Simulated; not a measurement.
# LiIrPt4Si, a composed functional: a self-consistent calculation at fixed positions

Program: an electronic-structure code (development build), plane waves with its own PAW datasets. The cell is a known structure type with other elements put in, at an estimated volume. It was generated, and needn't be a real material.

## Input

Lengths are in Å, energies in eV and positions fractional. Keys for the starting density, mixing and convergence are left out.

```yaml
crystal:
  lattice:
    - [0.0, 5.038734, 0.0]
    - [5.038734, 0.0, 0.0]
    - [2.519367, 2.519367, -3.899634]
  atoms:
    - { symbol: Li, position: [0.5, 0.5, 0.0] }
    - { symbol: Ir, position: [0.75, 0.25, 0.5] }
    - { symbol: Pt, position: [0.283, 0.3984, 0.743] }
    - { symbol: Pt, position: [0.6016, 0.026, 0.257] }
    - { symbol: Pt, position: [0.974, 0.8586, 0.743] }
    - { symbol: Pt, position: [0.1414, 0.717, 0.257] }
    - { symbol: Si, position: [0.0, 0.0, 0.0] }
kpoints:
  mp_grid: { grid: [4, 4, 5], shift: [0.5, 0.5, 0.0] }
magnetization:
  spin_polarized: false
scf:
  occupations: { method: fermi_dirac }
  lower_state_search: "off"
hamiltonian:
  pseudopotentials: { kind: paw }
  xc: { exchange: { rpw86: 0.78, pbe: 0.22 }, correlation: pbe }
basis:
  ecutwfc: 420
```

## Result

- Free energy: -63170.9778 eV per cell, -9024.4254 eV per atom (its zero depends on the PAW datasets)
- Energy extrapolated to zero smearing: -63170.9146 eV per cell
- Valence electrons: 96
- k-points at the start of the run: 40
- Spin: not polarised

Electrons near each atom are the smooth valence density's integral over a sphere (radii in Å: Li 1.40, Ir 1.40, Pt 1.40, Si 1.40). The spheres may overlap, only waves up to 11 Å⁻¹ are summed, and the values aren't ionic charges.

| Atom | Electrons |
|---|---|
| Li 1 | 3.72 |
| Ir 2 | 16.32 |
| Pt 3 | 17.65 |
| Pt 4 | 17.65 |
| Pt 5 | 17.65 |
| Pt 6 | 17.65 |
| Si 7 | 9.86 |

Long-wave Fourier components of the smooth valence density, as its integral over the cell times exp(-iG·r), in electrons:

| h k l | d, Å | Re | Im |
|---|---|---|---|
| 0 1 0 | 4.232 | 8.38 | 0.89 |
| 0 1 1 | 4.232 | 8.38 | -0.89 |
| 1 0 0 | 4.232 | 8.38 | -0.89 |
| 1 0 1 | 4.232 | 8.38 | 0.89 |
| 0 0 1 | 3.900 | -10.2 | 0.00 |
| 1 1 1 | 3.563 | -11.1 | 0.00 |
| 1 -1 0 | 3.563 | -11.1 | 0.00 |
| 1 1 0 | 2.630 | 11.3 | 31.1 |
| 1 1 2 | 2.630 | 11.3 | -31.1 |
| 1 -1 1 | 2.630 | 11.3 | 31.1 |
| 1 -1 -1 | 2.630 | 11.3 | -31.1 |
| 0 2 1 | 2.519 | -13.5 | 0.00 |
| 2 0 1 | 2.519 | -13.5 | 0.00 |
| 0 1 2 | 2.310 | -6.56 | -14.5 |

This state isn't known to be the ground state.
